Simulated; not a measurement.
# W3Bi6, a composed functional: a self-consistent calculation at fixed positions

Program: an electronic-structure code (development build), plane waves with its own PAW datasets. The cell is a known structure type with other elements put in, at an estimated volume. It was generated, and needn't be a real material.

## Input

Lengths are in Å, energies in eV and positions fractional. Keys for the starting density, mixing and convergence are left out.

```yaml
crystal:
  lattice:
    - [5.826403, 0.0, 0.0]
    - [-2.913202, 5.045818, 0.0]
    - [0.0, 0.0, 8.115953]
  atoms:
    - { symbol: W, position: [0.5, 0.5, 0.1667] }
    - { symbol: W, position: [0.0, 0.5, 0.83337] }
    - { symbol: W, position: [0.5, 0.0, 0.50003] }
    - { symbol: Bi, position: [0.8382, 0.1618, 0.1667] }
    - { symbol: Bi, position: [0.6764, 0.8382, 0.83337] }
    - { symbol: Bi, position: [0.8382, 0.6764, 0.50003] }
    - { symbol: Bi, position: [0.1618, 0.8382, 0.1667] }
    - { symbol: Bi, position: [0.3236, 0.1618, 0.83337] }
    - { symbol: Bi, position: [0.1618, 0.3236, 0.50003] }
kpoints:
  mp_grid: { grid: [2, 2, 1], shift: [0, 0, 0] }
magnetization:
  spin_polarized: false
scf:
  occupations: { method: fermi_dirac }
hamiltonian:
  pseudopotentials: { kind: paw }
  xc:
    exchange: pbe
    correlation: pbe
    exx: { coeff: 0.15, omega: 0.165 }
basis:
  ecutwfc: 420
```

## Result

The hybrid ran on the mesh above. Its free energy and density were then corrected to a 4×4×3 mesh, by adding the change that a PBE run showed between the two meshes.

- Free energy: -105536.6495 eV per cell, -11726.2944 eV per atom (its zero depends on the PAW datasets)
- Valence electrons: 132
- k-points at the start of the run: 2
- Spin: not polarised

Electrons near each atom are the smooth valence density's integral over a sphere (radii in Å: W 1.40, Bi 1.40). The spheres may overlap, only waves up to 11 Å⁻¹ are summed, and the values aren't ionic charges.

| Atom | Electrons |
|---|---|
| W 1 | 11.92 |
| W 2 | 11.92 |
| W 3 | 11.92 |
| Bi 4 | 12.81 |
| Bi 5 | 12.81 |
| Bi 6 | 12.81 |
| Bi 7 | 12.81 |
| Bi 8 | 12.81 |
| Bi 9 | 12.81 |

Long-wave Fourier components of the smooth valence density, as its integral over the cell times exp(-iG·r), in electrons:

| h k l | d, Å | Re | Im |
|---|---|---|---|
| 0 1 0 | 5.046 | 3.18 | 0.00 |
| 1 -1 0 | 5.046 | 3.18 | 0.00 |
| 1 0 0 | 5.046 | 3.18 | 0.00 |
| 0 1 1 | 4.285 | 0.73 | 0.00 |
| 0 1 -1 | 4.285 | 0.73 | 0.00 |
| 1 -1 1 | 4.285 | -0.37 | 0.63 |
| 1 -1 -1 | 4.285 | -0.37 | -0.63 |
| 1 0 1 | 4.285 | -0.37 | -0.63 |
| 1 0 -1 | 4.285 | -0.37 | 0.63 |
| 0 1 2 | 3.162 | -0.91 | 0.00 |
| 0 1 -2 | 3.162 | -0.91 | 0.00 |
| 1 -1 2 | 3.162 | 0.45 | 0.79 |
| 1 -1 -2 | 3.162 | 0.45 | -0.79 |
| 1 0 2 | 3.162 | 0.45 | -0.79 |

This state isn't known to be the ground state.
